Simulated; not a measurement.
# Co2CrAl, PBE: a self-consistent calculation at fixed positions

Program: an electronic-structure code (development build), plane waves with its own PAW datasets. The cell is a known structure type with other elements put in, then strained and with its atoms displaced. It was generated, and needn't be a real material.

## Input

Lengths are in Å, energies in eV and positions fractional. Keys for the starting density, mixing and convergence are left out.

```yaml
crystal:
  lattice:
    - [-0.052831, 2.924365, 2.837231]
    - [2.894611, -0.015841, 2.800242]
    - [2.852734, 2.845499, 0.026035]
  atoms:
    - { symbol: Co, position: [0.260869, 0.218888, 0.297045] }
    - { symbol: Co, position: [0.714335, 0.770585, 0.771987] }
    - { symbol: Cr, position: [0.984176, 0.001479, 0.051962] }
    - { symbol: Al, position: [0.516605, 0.540996, 0.481063] }
kpoints:
  mp_grid: { grid: [5, 5, 6], shift: [0.5, 0.0, 0.0] }
magnetization:
  spin_polarized: false
scf:
  occupations: { method: fermi_dirac, width: 0.0932 }
  lower_state_search: "off"
hamiltonian:
  pseudopotentials: { kind: paw }
  xc: pbe
basis:
  ecutwfc: 420
```

## Result

- Free energy: -14167.7115 eV per cell, -3541.9279 eV per atom (its zero depends on the PAW datasets)
- Energy extrapolated to zero smearing: -14167.5948 eV per cell
- Valence electrons: 51
- k-points at the start of the run: 76
- Spin: not polarised

Electrons near each atom are the smooth valence density's integral over a sphere (radii in Å: Co 1.39, Cr 1.40, Al 1.40). The spheres may overlap, only waves up to 11 Å⁻¹ are summed, and the values aren't ionic charges.

| Atom | Electrons |
|---|---|
| Co 1 | 17.03 |
| Co 2 | 17.05 |
| Cr 3 | 13.71 |
| Al 4 | 2.75 |

Long-wave Fourier components of the smooth valence density, as the integral over the cell of the density times exp(-iG·r), in electrons:

| h k l | d, Å | Re | Im |
|---|---|---|---|
| 1 0 0 | 3.373 | 5.30 | 0.80 |
| 0 1 0 | 3.314 | 13.5 | 0.28 |
| 1 1 1 | 3.293 | 10.6 | -2.31 |
| 0 0 1 | 3.252 | 6.58 | -2.84 |
| 0 1 1 | 2.899 | -15.2 | 1.42 |
| 1 0 1 | 2.891 | -14.5 | 1.31 |
| 1 1 0 | 2.805 | -15.0 | -2.09 |
| 1 -1 0 | 2.081 | 25.4 | 1.57 |
| 2 1 1 | 2.036 | 25.4 | -1.40 |
| 1 0 -1 | 2.019 | 24.2 | 8.32 |
| 1 1 2 | 2.014 | 23.4 | -9.51 |
| 1 2 1 | 2.013 | 25.3 | -2.92 |
| 0 1 -1 | 1.992 | 23.9 | 6.63 |
| 2 0 1 | 1.766 | 11.9 | -1.12 |

This state isn't known to be the ground state. Spin polarisation was switched off, and a magnetic state may lie much lower.
